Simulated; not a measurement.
# Pd2Cl4, PBE +U with spin-orbit coupling: a self-consistent calculation at fixed positions

Program: an electronic-structure code (development build), plane waves with its own PAW datasets. The cell is a known structure type with other elements put in, at an estimated volume. It was generated, and needn't be a real material.

## Input

Lengths are in Å, energies in eV and positions fractional. Keys for the starting density, mixing and convergence are left out.

```yaml
crystal:
  lattice:
    - [6.188558, 0.0, 0.0]
    - [0.0, 6.188558, 0.0]
    - [0.0, 0.0, 4.06805898]
  atoms:
    - { symbol: Pd, position: [0.0, 0.0, 0.0] }
    - { symbol: Pd, position: [0.5, 0.5, 0.5] }
    - { symbol: Cl, position: [0.304, 0.304, 0.0] }
    - { symbol: Cl, position: [0.696, 0.696, 0.0] }
    - { symbol: Cl, position: [0.804, 0.196, 0.5] }
    - { symbol: Cl, position: [0.196, 0.804, 0.5] }
kpoints:
  mp_grid: { grid: [3, 3, 5], shift: [0.5, 0.5, 0.0] }
magnetization:
  noncollinear: true
  spin_orbit: true
scf:
  occupations: { method: fermi_dirac }
hamiltonian:
  pseudopotentials: { kind: paw_fr }
  xc: pbe
  hubbard:
    projectors: all-electron-ortho-atomic
    sites: [{ species: Pd, l: d, u_eff: 3.51 }]
basis:
  ecutwfc: 420
```

## Result

- Free energy: -18266.7232 eV per cell, -3044.4539 eV per atom (its zero depends on the PAW datasets)
- Energy extrapolated to zero smearing: -18266.6539 eV per cell
- Valence electrons: 64
- k-points at the start of the run: 9
- Spin: spinor wavefunctions, with every site's spin moment under 0.01 μB

Electrons near each atom are the smooth valence density's integral over a sphere (radii in Å: Pd 1.40, Cl 1.28). The spheres may overlap, only waves up to 11 Å⁻¹ are summed, and the values aren't ionic charges.

| Atom | Electrons |
|---|---|
| Pd 1 | 16.88 |
| Pd 2 | 16.88 |
| Cl 3 | 6.06 |
| Cl 4 | 6.06 |
| Cl 5 | 6.06 |
| Cl 6 | 6.06 |

Eigenvalues of the Hubbard occupation matrices (spin and orbital together):

- Pd 1 4d: 0.74 0.74 0.79 0.79 0.99 0.99 0.99 0.99 1.00 1.00
- Pd 2 4d: 0.74 0.74 0.79 0.79 0.99 0.99 0.99 0.99 1.00 1.00

Long-wave Fourier components of the smooth valence density, as its integral over the cell times exp(-iG·r), in electrons:

| h k l | d, Å | Re | Im |
|---|---|---|---|
| 1 1 0 | 4.376 | 30.8 | 0.00 |
| 1 -1 0 | 4.376 | 30.8 | 0.00 |
| 0 1 1 | 3.399 | 19.9 | 0.00 |
| 0 1 -1 | 3.399 | 19.9 | 0.00 |
| 1 0 1 | 3.399 | 19.9 | 0.00 |
| 1 0 -1 | 3.399 | 19.9 | 0.00 |
| 0 2 0 | 3.094 | 12.7 | 0.00 |
| 2 0 0 | 3.094 | 12.7 | 0.00 |
| 1 1 1 | 2.979 | -12.1 | 0.00 |
| 1 1 -1 | 2.979 | -12.1 | 0.00 |
| 1 -1 1 | 2.979 | 12.1 | 0.00 |
| 1 -1 -1 | 2.979 | 12.1 | 0.00 |
| 1 2 0 | 2.768 | 7.21 | 0.00 |
| 1 -2 0 | 2.768 | -7.21 | 0.00 |

A later search on this cell and these settings reached a state 93 meV per atom lower, so the state above isn't the ground state.
